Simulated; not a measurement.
# CrO2Cu, PBE: a self-consistent calculation at fixed positions

Program: an electronic-structure code (development build), plane waves with its own PAW datasets. The cell is a known structure type with other elements put in, then strained and with its atoms displaced. It was generated, and needn't be a real material.

## Input

Lengths are in Å, energies in eV and positions fractional. Keys for the starting density, mixing and convergence are left out.

```yaml
crystal:
  lattice:
    - [2.834133, 0.09722, 0.060513]
    - [-1.332871, 2.517755, -0.018541]
    - [0.068949, -1.682945, 5.931619]
  atoms:
    - { symbol: Cr, position: [0.504994, 0.998638, 0.5076] }
    - { symbol: O, position: [0.123381, 0.237159, 0.335581] }
    - { symbol: O, position: [0.880059, 0.770719, 0.665559] }
    - { symbol: Cu, position: [0.996234, 0.994743, 0.002308] }
kpoints:
  mp_grid: { grid: [7, 7, 3], shift: [0.5, 0.0, 0.0] }
magnetization:
  spin_polarized: false
scf:
  occupations: { method: fermi_dirac }
  lower_state_search: "off"
hamiltonian:
  pseudopotentials: { kind: paw }
  xc: pbe
basis:
  ecutwfc: 420
```

## Result

- Free energy: -11137.1516 eV per cell, -2784.2879 eV per atom (its zero depends on the PAW datasets)
- Energy extrapolated to zero smearing: -11137.0760 eV per cell
- Valence electrons: 45
- k-points at the start of the run: 74
- Spin: not polarised

Electrons near each atom are the smooth valence density's integral over a sphere (radii in Å: Cr 1.40, O 0.95, Cu 1.40). The spheres may overlap, only waves up to 11 Å⁻¹ are summed, and the values aren't ionic charges.

| Atom | Electrons |
|---|---|
| Cr 1 | 14.59 |
| O 2 | 5.73 |
| O 3 | 5.78 |
| Cu 4 | 18.45 |

Long-wave Fourier components of the smooth valence density, as its integral over the cell times exp(-iG·r), in electrons:

| h k l | d, Å | Re | Im |
|---|---|---|---|
| 0 0 1 | 5.935 | -0.44 | 0.34 |
| 0 0 2 | 2.968 | 19.4 | -1.26 |
| 1 0 0 | 2.538 | 10.7 | 0.52 |
| 0 1 -1 | 2.533 | 11.3 | 0.02 |
| 0 1 0 | 2.467 | 22.0 | 0.48 |
| 1 0 -1 | 2.424 | 22.6 | 0.61 |
| 1 -1 0 | 2.377 | 10.6 | 0.27 |
| 1 -1 1 | 2.344 | 21.6 | -0.97 |
| 1 0 1 | 2.252 | 13.1 | -0.38 |
| 0 1 -2 | 2.214 | 13.2 | 1.64 |
| 1 -1 -1 | 2.090 | 12.7 | 0.00 |
| 0 1 1 | 2.087 | -0.90 | 0.65 |
| 1 0 -2 | 2.033 | -1.03 | 0.20 |
| 1 -1 2 | 2.026 | -0.83 | 0.42 |

This state isn't known to be the ground state.
